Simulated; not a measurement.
# H2Cl2Ca2, PBE0: a self-consistent calculation at fixed positions

Program: an electronic-structure code (development build), plane waves with its own PAW datasets. The cell is a known structure type with other elements put in, then strained and with its atoms displaced. It was generated, and needn't be a real material.

## Input

Lengths are in Å, energies in eV and positions fractional. Keys for the starting density, mixing and convergence are left out.

```yaml
crystal:
  lattice:
    - [1.8913, 3.223712, 0.007205]
    - [-1.903791, 3.230924, 0.071943]
    - [-2.057989, 1.191156, 9.518544]
  atoms:
    - { symbol: H, position: [0.197518, 0.60755, 0.589646] }
    - { symbol: H, position: [0.80761, 0.380052, 0.409848] }
    - { symbol: Cl, position: [0.394438, 0.216735, 0.16958] }
    - { symbol: Cl, position: [0.627198, 0.765698, 0.831872] }
    - { symbol: Ca, position: [0.116985, 0.749953, 0.354657] }
    - { symbol: Ca, position: [0.895409, 0.232474, 0.660767] }
kpoints:
  mp_grid: { grid: [4, 4, 1], shift: [0, 0, 0] }
magnetization:
  spin_polarized: false
scf:
  occupations: { method: fermi_dirac }
hamiltonian:
  pseudopotentials: { kind: paw }
  xc: pbe0
basis:
  ecutwfc: 420
```

## Result

The hybrid ran on the mesh above. Its free energy and density were then corrected to a 6×6×2 mesh, by adding the change that a PBE run showed between the two meshes.

- Free energy: -5836.8880 eV per cell, -972.8147 eV per atom (its zero depends on the PAW datasets)
- Valence electrons: 36
- k-points at the start of the run: 10
- Spin: not polarised

Electrons near each atom are the smooth valence density's integral over a sphere (radii in Å: H 0.66, Cl 1.28, Ca 1.40). The spheres may overlap, only waves up to 11 Å⁻¹ are summed, and the values aren't ionic charges.

| Atom | Electrons |
|---|---|
| H 1 | 0.70 |
| H 2 | 0.69 |
| Cl 3 | 6.24 |
| Cl 4 | 6.27 |
| Ca 5 | 8.47 |
| Ca 6 | 8.48 |

Long-wave Fourier components of the smooth valence density, as its integral over the cell times exp(-iG·r), in electrons:

| h k l | d, Å | Re | Im |
|---|---|---|---|
| 0 0 1 | 9.467 | -5.63 | 0.44 |
| 0 0 2 | 4.733 | -10.0 | 0.52 |
| 0 1 1 | 3.269 | 3.77 | -0.23 |
| 1 0 0 | 3.238 | 3.94 | 0.03 |
| 1 1 0 | 3.197 | 2.74 | 0.23 |
| 1 0 -1 | 3.194 | 1.32 | -0.08 |
| 1 1 1 | 3.163 | 2.36 | -0.14 |
| 0 1 0 | 3.163 | 0.50 | 0.05 |
| 0 0 3 | 3.156 | 3.84 | -1.56 |
| 0 1 2 | 3.022 | -17.0 | 0.16 |
| 1 0 1 | 2.948 | -16.9 | 1.40 |
| 1 1 -1 | 2.911 | -16.9 | -0.64 |
| 1 0 -2 | 2.852 | -1.34 | -0.94 |
| 1 1 2 | 2.835 | -2.01 | 0.70 |

This state isn't known to be the ground state.
